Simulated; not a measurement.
# Be4Te3, a composed functional: a self-consistent calculation at fixed positions

Program: an electronic-structure code (development build), plane waves with its own PAW datasets. The cell is a crystal's, with a point defect. It was generated, and needn't be a real material.

## Input

Lengths are in Å, energies in eV and positions fractional. Keys for the starting density, mixing and convergence are left out.

```yaml
crystal:
  lattice:
    - [-2.821613, 5.605822, 2.935248]
    - [2.87071, -2.701544, 5.716859]
    - [2.819034, 2.771271, 0.060701]
  atoms:
    - { symbol: Be, position: [0.987976, 0.062812, 0.961464] }
    - { symbol: Be, position: [0.021181, 0.48595, 0.468949] }
    - { symbol: Be, position: [0.485443, 0.727246, 0.77946] }
    - { symbol: Be, position: [0.47046, 0.243514, 0.295584] }
    - { symbol: Te, position: [0.090809, 0.217104, 0.501727] }
    - { symbol: Te, position: [0.09631, 0.699461, 0.968003] }
    - { symbol: Te, position: [0.644086, 0.430998, 0.665523] }
kpoints:
  mp_grid: { grid: [3, 3, 5], shift: [0.0, 0.0, 0.0] }
magnetization:
  spin_polarized: false
scf:
  occupations: { method: fermi_dirac, width: 0.02 }
  lower_state_search: "off"
hamiltonian:
  pseudopotentials: { kind: paw }
  xc: { exchange: { slater: 0.9, pbe: 0.1 }, correlation: vwn5 }
basis:
  ecutwfc: 420
```

## Result

- Free energy: -20898.4517 eV per cell, -2985.4931 eV per atom (its zero depends on the PAW datasets)
- Energy extrapolated to zero smearing: -20898.4517 eV per cell
- Valence electrons: 56
- k-points at the start of the run: 23
- Spin: not polarised

Electrons near each atom are the smooth valence density's integral over a sphere (radii in Å: Be 1.31, Te 1.40). The spheres may overlap, only waves up to 11 Å⁻¹ are summed, and the values aren't ionic charges.

| Atom | Electrons |
|---|---|
| Be 1 | 1.98 |
| Be 2 | 2.40 |
| Be 3 | 1.32 |
| Be 4 | 1.49 |
| Te 5 | 14.59 |
| Te 6 | 14.20 |
| Te 7 | 14.23 |

Long-wave Fourier components of the smooth valence density, as its integral over the cell times exp(-iG·r), in electrons:

| h k l | d, Å | Re | Im |
|---|---|---|---|
| 0 1 0 | 6.861 | -14.6 | -7.07 |
| 1 0 0 | 6.569 | 14.7 | -4.94 |
| 1 -1 0 | 5.147 | 1.75 | -10.4 |
| 1 1 0 | 4.424 | 9.84 | -5.41 |
| 1 0 1 | 3.787 | -3.25 | -8.39 |
| 0 0 1 | 3.780 | -6.05 | 12.0 |
| 0 2 0 | 3.430 | -11.2 | -3.00 |
| 0 1 1 | 3.424 | 1.56 | 13.7 |
| 1 -1 1 | 3.330 | -6.67 | -7.18 |
| 1 1 1 | 3.301 | 6.55 | 29.9 |
| 2 0 0 | 3.284 | 7.78 | -28.5 |
| 1 -2 0 | 3.248 | -4.73 | 28.0 |
| 0 1 -1 | 3.209 | -0.19 | 29.5 |
| 2 -1 0 | 3.153 | 5.58 | 9.98 |

This state isn't known to be the ground state.
